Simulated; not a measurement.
# Be7Cu4H3, PBE: a self-consistent calculation at fixed positions

Program: an electronic-structure code (development build), plane waves with its own PAW datasets. The cell is a stack of two films. It was generated, and needn't be a real material.

## Input

Lengths are in Å, energies in eV and positions fractional. Keys for the starting density, mixing and convergence are left out.

```yaml
crystal:
  lattice:
    - [2.552805, -0.002285, -0.02906]
    - [-0.002729, 3.0568, 0.011043]
    - [-0.185263, 0.058943, 16.345522]
  atoms:
    - { symbol: Be, position: [0.007799, 0.25753, 0.056377] }
    - { symbol: Be, position: [0.91613, 0.291725, 0.192353] }
    - { symbol: Be, position: [0.942464, 0.254884, 0.357596] }
    - { symbol: Be, position: [0.908176, 0.267283, 0.508686] }
    - { symbol: Cu, position: [0.498987, 0.720171, 0.1193] }
    - { symbol: Cu, position: [0.413326, 0.806613, 0.27223] }
    - { symbol: Cu, position: [0.445915, 0.773292, 0.428519] }
    - { symbol: Cu, position: [0.390366, 0.753439, 0.586063] }
    - { symbol: Be, position: [0.241297, 0.878651, 0.685741] }
    - { symbol: Be, position: [0.237645, 0.38199, 0.81503] }
    - { symbol: Be, position: [0.242653, 0.877233, 0.912754] }
    - { symbol: H, position: [0.777813, 0.355026, 0.69184] }
    - { symbol: H, position: [0.743603, 0.865301, 0.792606] }
    - { symbol: H, position: [0.688185, 0.358491, 0.91305] }
kpoints:
  mp_grid: { grid: [7, 6, 2], shift: [0.0, 0.0, 0.5] }
magnetization:
  spin_polarized: false
scf:
  occupations: { method: fermi_dirac }
  lower_state_search: "off"
hamiltonian:
  pseudopotentials: { kind: paw }
  xc: pbe
basis:
  ecutwfc: 420
```

## Result

- Free energy: -27190.8557 eV per cell, -1942.2040 eV per atom (its zero depends on the PAW datasets)
- Energy extrapolated to zero smearing: -27190.7998 eV per cell
- Valence electrons: 93
- k-points at the start of the run: 42
- Spin: not polarised

Electrons near each atom are the smooth valence density's integral over a sphere (radii in Å: Be 1.31, Cu 1.40, H 0.66). The spheres may overlap, only waves up to 11 Å⁻¹ are summed, and the values aren't ionic charges.

| Atom | Electrons |
|---|---|
| Be 1 | 2.00 |
| Be 2 | 2.33 |
| Be 3 | 2.16 |
| Be 4 | 2.11 |
| Cu 5 | 19.14 |
| Cu 6 | 18.91 |
| Cu 7 | 19.01 |
| Cu 8 | 19.00 |
| Be 9 | 2.68 |
| Be 10 | 1.73 |
| Be 11 | 1.67 |
| H 12 | 0.56 |
| H 13 | 0.57 |
| H 14 | 0.58 |

Long-wave Fourier components of the smooth valence density, as the integral over the cell of the density times exp(-iG·r), in electrons:

| h k l | d, Å | Re | Im |
|---|---|---|---|
| 0 0 1 | 16.342 | -20.2 | -26.9 |
| 0 0 2 | 8.171 | 2.42 | -13.6 |
| 0 0 3 | 5.447 | -7.46 | 2.08 |
| 0 0 4 | 4.085 | -15.5 | -7.68 |
| 0 0 5 | 3.268 | -0.25 | -8.20 |
| 0 1 0 | 3.057 | 4.62 | 54.8 |
| 0 1 1 | 3.009 | 15.9 | -20.5 |
| 0 1 -1 | 3.001 | -25.9 | -13.0 |
| 0 1 2 | 2.870 | 8.04 | 8.54 |
| 0 1 -2 | 2.856 | -15.2 | -2.29 |
| 0 0 6 | 2.724 | -37.8 | 30.0 |
| 0 1 3 | 2.674 | 1.52 | -1.02 |
| 0 1 -3 | 2.658 | 4.85 | -9.99 |
| 1 0 0 | 2.552 | -46.7 | -18.8 |

This state isn't known to be the ground state.
